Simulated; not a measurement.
# B4Ir4Eu2, r2SCAN: a self-consistent calculation at fixed positions

Program: an electronic-structure code (development build), plane waves with its own PAW datasets. The cell is a slab in vacuum. It was generated, and needn't be a real material.

## Input

Lengths are in Å, energies in eV and positions fractional. Keys for the starting density, mixing and convergence are left out.

```yaml
crystal:
  lattice:
    - [6.127554, 0.0, 0.0]
    - [-1.448066, -5.460662, 0.0]
    - [0.0, 0.0, 20.79348133]
  atoms:
    - { symbol: B, position: [0.070586, 0.376539, 0.51118954] }
    - { symbol: B, position: [0.922567, 0.884562, 0.59121804] }
    - { symbol: B, position: [0.688668, 0.97431, 0.4226401] }
    - { symbol: B, position: [0.448229, 0.988251, 0.56638386] }
    - { symbol: Ir, position: [0.775304, 0.067333, 0.51781568] }
    - { symbol: Ir, position: [0.171876, 0.146011, 0.57519056] }
    - { symbol: Ir, position: [0.962884, 0.297689, 0.40878196] }
    - { symbol: Ir, position: [0.13924, 0.637155, 0.57502491] }
    - { symbol: Eu, position: [0.152875, 0.838263, 0.44559533] }
    - { symbol: Eu, position: [0.569665, 0.49274, 0.50259469] }
kpoints:
  mp_grid: { grid: [3, 4, 1], shift: [0.0, 0.5, 0.0] }
magnetization:
  spin_polarized: false
scf:
  occupations: { method: fermi_dirac }
hamiltonian:
  pseudopotentials: { kind: paw }
  xc: r2scan
efield:
  axis: 3
  dipole_correction: true
basis:
  ecutwfc: 500
```

## Result

- Free energy: -65963.5598 eV per cell, -6596.3560 eV per atom (its zero depends on the PAW datasets)
- Energy extrapolated to zero smearing: -65963.3814 eV per cell
- Valence electrons: 114
- k-points at the start of the run: 6
- Spin: not polarised

Electrons near each atom are the smooth valence density's integral over a sphere (radii in Å: B 1.15, Ir 1.40, Eu 1.40). The spheres may overlap, only waves up to 11 Å⁻¹ are summed, and the values aren't ionic charges.

| Atom | Electrons |
|---|---|
| B 1 | 3.31 |
| B 2 | 3.11 |
| B 3 | 2.62 |
| B 4 | 2.64 |
| Ir 5 | 16.34 |
| Ir 6 | 16.46 |
| Ir 7 | 15.93 |
| Ir 8 | 16.13 |
| Eu 9 | 14.67 |
| Eu 10 | 14.62 |

Long-wave Fourier components of the smooth valence density, as its integral over the cell times exp(-iG·r), in electrons:

| h k l | d, Å | Re | Im |
|---|---|---|---|
| 0 0 1 | 20.794 | -104 | 4.38 |
| 0 0 2 | 10.397 | 77.1 | -8.25 |
| 0 0 3 | 6.931 | -42.7 | 11.1 |
| 1 0 0 | 5.923 | 29.3 | -10.2 |
| 1 0 1 | 5.696 | -16.4 | 5.79 |
| 1 0 -1 | 5.696 | -32.6 | 9.97 |
| 0 1 0 | 5.461 | 6.48 | -8.61 |
| 0 1 1 | 5.282 | -9.03 | 8.70 |
| 0 1 -1 | 5.282 | -2.74 | 5.74 |
| 0 0 4 | 5.198 | 10.7 | -12.4 |
| 1 0 2 | 5.146 | -1.20 | 1.80 |
| 1 0 -2 | 5.146 | 24.9 | -4.83 |
| 0 1 2 | 4.834 | 8.38 | -5.99 |
| 0 1 -2 | 4.834 | 0.08 | -1.43 |

This state isn't known to be the ground state.
